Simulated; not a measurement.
# SbRu2, a composed functional: a self-consistent calculation at fixed positions

Program: an electronic-structure code (development build), plane waves with its own PAW datasets. The system is an isolated atom, molecule or cluster in a periodic box.

## Input

Lengths are in Å, energies in eV and positions fractional. Keys for the starting density, mixing and convergence are left out.

```yaml
crystal:
  lattice:
    - [11.710821, 0.0, 0.0]
    - [0.0, 11.892518, 0.0]
    - [0.0, 0.0, 11.120716]
  atoms:
    - { symbol: Sb, position: [0.40732938, 0.467108258, 0.487302766] }
    - { symbol: Ru, position: [0.566449814, 0.598893926, 0.428943721], spin: 2 }
    - { symbol: Ru, position: [0.59267062, 0.401106074, 0.571056279], spin: 2 }
kpoints:
  mp_grid: { grid: [1, 1, 1], shift: [0, 0, 0] }
magnetization:
  spin_polarized: true
scf:
  occupations: { method: gaussian, width: 0.0117 }
hamiltonian:
  pseudopotentials: { kind: paw }
  xc:
    exchange: pbe
    correlation: pbe
    exx: [{ coeff: 0.279, omega: 0.888 }, { coeff: 0.064 }]
total_charge: -1
basis:
  ecutwfc: 420
```

## Result

- Free energy: -18243.7200 eV per cell, -6081.2400 eV per atom (its zero depends on the PAW datasets)
- Energy extrapolated to zero smearing: -18243.7200 eV per cell
- Valence electrons: 48
- k-points at the start of the run: 1
- Spin: collinear
- Total spin moment of the cell: about 6.0 μB

Electrons near each atom are the smooth valence density's integral over a sphere (radii in Å: Sb 1.40, Ru 1.40). The spheres may overlap, only waves up to 11 Å⁻¹ are summed, and the values aren't ionic charges. The spin moments are the program's own, from other spheres that don't overlap.

| Atom | Electrons | Spin moment, μB |
|---|---|---|
| Sb 1 | 13.19 | 0.04 |
| Ru 2 | 14.72 | 2.21 |
| Ru 3 | 14.74 | 2.16 |

Long-wave Fourier components of the smooth valence density, as its integral over the cell times exp(-iG·r), in electrons:

| h k l | d, Å | Re | Im |
|---|---|---|---|
| 0 1 0 | 11.893 | -39.8 | -3.01 |
| 1 0 0 | 11.711 | -39.5 | 6.78 |
| 0 0 1 | 11.121 | -42.5 | -1.16 |
| 1 1 0 | 8.344 | 32.4 | -2.36 |
| 1 -1 0 | 8.344 | 33.1 | -5.85 |
| 0 1 1 | 8.123 | 42.7 | 3.94 |
| 0 1 -1 | 8.123 | 28.4 | 1.76 |
| 1 0 1 | 8.064 | 33.5 | -3.76 |
| 1 0 -1 | 8.064 | 36.6 | -6.60 |
| 1 1 1 | 6.674 | -33.6 | 3.42 |
| 1 1 -1 | 6.674 | -24.1 | -0.99 |
| 1 -1 1 | 6.674 | -22.3 | -0.10 |
| 1 -1 -1 | 6.674 | -37.0 | 9.36 |
| 0 2 0 | 5.946 | 20.9 | 5.13 |

This state isn't known to be the ground state.
